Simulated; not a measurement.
# Br2F8Rb2, a composed functional: a self-consistent calculation at fixed positions

Program: an electronic-structure code (development build), plane waves with its own PAW datasets. The cell is a crystal's, with a point defect. It was generated, and needn't be a real material.

## Input

Lengths are in Å, energies in eV and positions fractional. Keys for the starting density, mixing and convergence are left out.

```yaml
crystal:
  lattice:
    - [-0.002952, 6.32462, -0.010896]
    - [6.29183, -0.002952, 0.044605]
    - [3.104094, 3.17069, -5.717486]
  atoms:
    - { symbol: Br, position: [0.543435, 0.015157, 0.975845] }
    - { symbol: F, position: [0.989335, 0.516051, 0.00372] }
    - { symbol: F, position: [0.780417, 0.281479, 0.759983] }
    - { symbol: F, position: [0.277213, 0.488937, 0.780371] }
    - { symbol: F, position: [0.483375, 0.980202, 0.774448] }
    - { symbol: F, position: [0.982352, 0.733079, 0.769147] }
    - { symbol: F, position: [0.688402, 0.505525, 0.266356] }
    - { symbol: F, position: [0.216781, 0.713327, 0.248138] }
    - { symbol: Br, position: [0.03665, 0.281137, 0.204855] }
    - { symbol: F, position: [0.553542, 0.069891, 0.215939] }
    - { symbol: Rb, position: [0.997549, 0.056938, 0.954157] }
    - { symbol: Rb, position: [0.51447, 0.508972, 0.975214] }
kpoints:
  mp_grid: { grid: [3, 3, 3], shift: [0.5, 0.0, 0.5] }
magnetization:
  spin_polarized: false
scf:
  occupations: { method: fermi_dirac }
  lower_state_search: "off"
hamiltonian:
  pseudopotentials: { kind: paw }
  xc: { exchange: r2scan, correlation: pbe }
basis:
  ecutwfc: 500
```

## Result

- Free energy: -18604.0463 eV per cell, -1550.3372 eV per atom (its zero depends on the PAW datasets)
- Energy extrapolated to zero smearing: -18603.8860 eV per cell
- Valence electrons: 88
- k-points at the start of the run: 14
- Spin: not polarised

Electrons near each atom are the smooth valence density's integral over a sphere (radii in Å: Br 1.40, F 0.96, Rb 1.40). The spheres may overlap, only waves up to 11 Å⁻¹ are summed, and the values aren't ionic charges.

| Atom | Electrons |
|---|---|
| Br 1 | 6.96 |
| F 2 | 6.71 |
| F 3 | 6.76 |
| F 4 | 6.60 |
| F 5 | 6.77 |
| F 6 | 6.62 |
| F 7 | 6.53 |
| F 8 | 6.62 |
| Br 9 | 6.52 |
| F 10 | 6.72 |
| Rb 11 | 7.59 |
| Rb 12 | 7.61 |

Long-wave Fourier components of the smooth valence density, as its integral over the cell times exp(-iG·r), in electrons:

| h k l | d, Å | Re | Im |
|---|---|---|---|
| 0 0 1 | 5.734 | 30.7 | 4.91 |
| 0 1 0 | 5.549 | -7.13 | -2.44 |
| 1 0 1 | 5.546 | 1.67 | 3.66 |
| 1 0 0 | 5.530 | -0.59 | 2.99 |
| 0 1 1 | 5.483 | -1.51 | -0.53 |
| 1 -1 0 | 4.462 | -19.3 | -0.23 |
| 1 1 1 | 4.458 | -11.7 | 0.24 |
| 1 -1 1 | 3.543 | -4.32 | 3.80 |
| 1 1 0 | 3.533 | 1.82 | 5.05 |
| 1 1 2 | 3.507 | -2.33 | -1.46 |
| 1 -1 -1 | 3.501 | 1.30 | 2.22 |
| 0 1 -1 | 3.288 | -2.06 | -3.99 |
| 1 0 2 | 3.276 | 5.08 | 0.11 |
| 1 0 -1 | 3.267 | 1.62 | -3.02 |

This state isn't known to be the ground state.
